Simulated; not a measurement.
# Na15Cl16, r2SCAN: a self-consistent calculation at fixed positions

Program: an electronic-structure code (development build), plane waves with its own PAW datasets. The cell is a crystal's, with a point defect. It was generated, and needn't be a real material.

## Input

Lengths are in Å, energies in eV and positions fractional. Keys for the starting density, mixing and convergence are left out.

```yaml
crystal:
  lattice:
    - [-5.58917544, 5.58917544, 5.58917544]
    - [5.58917544, -5.58917544, 5.58917544]
    - [5.58917544, 5.58917544, -5.58917544]
  atoms:
    - { symbol: Na, position: [0.0, 0.25, 0.75] }
    - { symbol: Na, position: [0.0, 0.5, 0.5] }
    - { symbol: Na, position: [0.0, 0.75, 0.25] }
    - { symbol: Na, position: [0.25, 0.0, 0.75] }
    - { symbol: Na, position: [0.25, 0.25, 0.5] }
    - { symbol: Na, position: [0.25, 0.5, 0.25] }
    - { symbol: Na, position: [0.25, 0.75, 0.0] }
    - { symbol: Na, position: [0.5, 0.0, 0.5] }
    - { symbol: Na, position: [0.5, 0.25, 0.25] }
    - { symbol: Na, position: [0.5, 0.5, 0.0] }
    - { symbol: Na, position: [0.5, 0.75, 0.75] }
    - { symbol: Na, position: [0.75, 0.0, 0.25] }
    - { symbol: Na, position: [0.75, 0.25, 0.0] }
    - { symbol: Na, position: [0.75, 0.5, 0.75] }
    - { symbol: Na, position: [0.75, 0.75, 0.5] }
    - { symbol: Cl, position: [0.5, 0.5, 0.5] }
    - { symbol: Cl, position: [0.5, 0.75, 0.25] }
    - { symbol: Cl, position: [0.5, 0.0, 0.0] }
    - { symbol: Cl, position: [0.5, 0.25, 0.75] }
    - { symbol: Cl, position: [0.75, 0.5, 0.25] }
    - { symbol: Cl, position: [0.75, 0.75, 0.0], spin: 0.1667 }
    - { symbol: Cl, position: [0.75, 0.0, 0.75], spin: 0.1667 }
    - { symbol: Cl, position: [0.75, 0.25, 0.5] }
    - { symbol: Cl, position: [0.0, 0.5, 0.0] }
    - { symbol: Cl, position: [0.0, 0.75, 0.75], spin: 0.1667 }
    - { symbol: Cl, position: [0.0, 0.0, 0.5] }
    - { symbol: Cl, position: [0.0, 0.25, 0.25], spin: 0.1667 }
    - { symbol: Cl, position: [0.25, 0.5, 0.75] }
    - { symbol: Cl, position: [0.25, 0.75, 0.5] }
    - { symbol: Cl, position: [0.25, 0.0, 0.25], spin: 0.1667 }
    - { symbol: Cl, position: [0.25, 0.25, 0.0], spin: 0.1667 }
kpoints:
  mp_grid: { grid: [3, 3, 3], shift: [0.5, 0.5, 0.5] }
magnetization:
  spin_polarized: true
scf:
  occupations: { method: fermi_dirac, width: 0.0124 }
hamiltonian:
  pseudopotentials: { kind: paw }
  xc: r2scan
basis:
  ecutwfc: 500
```

## Result

- Free energy: -39726.9802 eV per cell, -1281.5155 eV per atom (its zero depends on the PAW datasets)
- Energy extrapolated to zero smearing: -39726.9692 eV per cell
- Valence electrons: 247
- k-points at the start of the run: 4
- Spin: collinear

Electrons near each atom are the smooth valence density's integral over a sphere (radii in Å: Na 1.40, Cl 1.28). The spheres may overlap, only waves up to 11 Å⁻¹ are summed, and the values aren't ionic charges. The spin moments are the program's own, from other spheres that don't overlap.

| Atom | Electrons | Spin moment, μB |
|---|---|---|
| Na 1 | 8.27 | 0.00 |
| Na 2 | 8.27 | 0.00 |
| Na 3 | 8.27 | 0.00 |
| Na 4 | 8.27 | 0.00 |
| Na 5 | 8.27 | 0.00 |
| Na 6 | 8.27 | 0.00 |
| Na 7 | 8.27 | 0.00 |
| Na 8 | 8.27 | 0.00 |
| Na 9 | 8.27 | 0.00 |
| Na 10 | 8.27 | 0.00 |
| Na 11 | 8.27 | 0.00 |
| Na 12 | 8.27 | 0.00 |
| Na 13 | 8.27 | 0.00 |
| Na 14 | 8.27 | 0.00 |
| Na 15 | 8.27 | 0.00 |
| Cl 16 | 6.26 | 0.01 |
| Cl 17 | 6.26 | 0.03 |
| Cl 18 | 6.26 | 0.01 |
| Cl 19 | 6.26 | 0.03 |
| Cl 20 | 6.26 | 0.03 |
| Cl 21 | 6.20 | 0.11 |
| Cl 22 | 6.20 | 0.11 |
| Cl 23 | 6.26 | 0.03 |
| Cl 24 | 6.26 | 0.01 |
| Cl 25 | 6.20 | 0.11 |
| Cl 26 | 6.26 | 0.01 |
| Cl 27 | 6.20 | 0.11 |
| Cl 28 | 6.26 | 0.03 |
| Cl 29 | 6.26 | 0.03 |
| Cl 30 | 6.20 | 0.11 |
| Cl 31 | 6.20 | 0.11 |

Long-wave Fourier components of the smooth valence density, as its integral over the cell times exp(-iG·r), in electrons:

| h k l | d, Å | Re | Im |
|---|---|---|---|
| 0 0 1 | 7.904 | -8.32 | 0.00 |
| 0 1 0 | 7.904 | -8.32 | 0.00 |
| 0 1 -1 | 7.904 | -8.32 | 0.00 |
| 1 0 0 | 7.904 | -8.32 | 0.00 |
| 1 0 -1 | 7.904 | -8.32 | 0.00 |
| 1 -1 0 | 7.904 | -8.32 | 0.00 |
| 1 1 -1 | 5.589 | -7.91 | 0.00 |
| 1 -1 1 | 5.589 | -7.91 | 0.00 |
| 1 -1 -1 | 5.589 | -7.91 | 0.00 |
| 0 2 -1 | 4.564 | -7.56 | 0.00 |
| 1 1 0 | 4.564 | -7.56 | 0.00 |
| 1 1 -2 | 4.564 | -7.56 | 0.00 |
| 2 0 -1 | 4.564 | -7.56 | 0.00 |
| 0 1 1 | 4.564 | -7.56 | 0.00 |

This state isn't known to be the ground state.
